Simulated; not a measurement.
# EuAg4In8, r2SCAN: a self-consistent calculation at fixed positions

Program: an electronic-structure code (development build), plane waves with its own PAW datasets. The cell is a slab in vacuum. It was generated, and needn't be a real material.

## Input

Lengths are in Å, energies in eV and positions fractional. Keys for the starting density, mixing and convergence are left out.

```yaml
crystal:
  lattice:
    - [7.703237, 0.0, 0.0]
    - [-1.086228, -7.607566, 0.0]
    - [0.0, 0.0, 20.76716737]
  atoms:
    - { symbol: Eu, position: [0.940018, 0.071105, 0.42399615] }
    - { symbol: Ag, position: [0.366869, 0.140523, 0.54363041] }
    - { symbol: Ag, position: [0.868373, 0.684425, 0.53046244] }
    - { symbol: Ag, position: [0.450875, 0.008282, 0.41652583] }
    - { symbol: Ag, position: [0.940634, 0.501354, 0.41836166] }
    - { symbol: In, position: [0.303608, 0.366585, 0.40929992] }
    - { symbol: In, position: [0.220609, 0.746754, 0.50215404] }
    - { symbol: In, position: [0.601992, 0.700394, 0.41901319] }
    - { symbol: In, position: [0.437653, 0.556569, 0.57850151] }
    - { symbol: In, position: [0.647668, 0.946005, 0.54404989] }
    - { symbol: In, position: [0.68358, 0.310525, 0.4891529] }
    - { symbol: In, position: [0.052539, 0.359573, 0.52610767] }
    - { symbol: In, position: [0.002419, 0.010886, 0.59070008] }
kpoints:
  mp_grid: { grid: [3, 3, 1], shift: [0.5, 0.5, 0.0] }
magnetization:
  spin_polarized: false
scf:
  occupations: { method: fermi_dirac }
  lower_state_search: standard
hamiltonian:
  pseudopotentials: { kind: paw }
  xc: r2scan
efield:
  axis: 3
  dipole_correction: true
  amplitude: -0.22
basis:
  ecutwfc: 500
```

## Result

- Free energy: -84079.5415 eV per cell, -6467.6570 eV per atom (its zero depends on the PAW datasets)
- Energy extrapolated to zero smearing: -84079.3777 eV per cell
- Valence electrons: 197
- k-points at the start of the run: 5
- Spin: not polarised

Electrons near each atom are the smooth valence density's integral over a sphere (radii in Å: Eu 1.40, Ag 1.40, In 1.40). The spheres may overlap, only waves up to 11 Å⁻¹ are summed, and the values aren't ionic charges.

| Atom | Electrons |
|---|---|
| Eu 1 | 14.69 |
| Ag 2 | 18.01 |
| Ag 3 | 18.08 |
| Ag 4 | 17.98 |
| Ag 5 | 18.07 |
| In 6 | 11.34 |
| In 7 | 11.42 |
| In 8 | 11.36 |
| In 9 | 11.33 |
| In 10 | 11.47 |
| In 11 | 11.48 |
| In 12 | 11.52 |
| In 13 | 11.40 |

Long-wave Fourier components of the smooth valence density, as its integral over the cell times exp(-iG·r), in electrons:

| h k l | d, Å | Re | Im |
|---|---|---|---|
| 0 0 1 | 20.767 | -179 | -12.8 |
| 0 0 2 | 10.384 | 130 | 19.1 |
| 1 0 0 | 7.626 | 2.66 | 2.54 |
| 0 1 0 | 7.608 | 5.92 | -3.34 |
| 1 0 1 | 7.159 | -0.26 | -1.93 |
| 1 0 -1 | 7.159 | -5.50 | -4.36 |
| 0 1 1 | 7.143 | -8.78 | 7.23 |
| 0 1 -1 | 7.143 | -0.94 | -1.88 |
| 0 0 3 | 6.922 | -68.2 | -15.4 |
| 1 0 2 | 6.146 | -1.47 | 3.39 |
| 1 0 -2 | 6.146 | 8.43 | 5.76 |
| 0 1 2 | 6.137 | 8.54 | -8.33 |
| 0 1 -2 | 6.137 | -4.57 | 6.47 |
| 1 -1 0 | 5.812 | -0.28 | -4.41 |

This state isn't known to be the ground state.
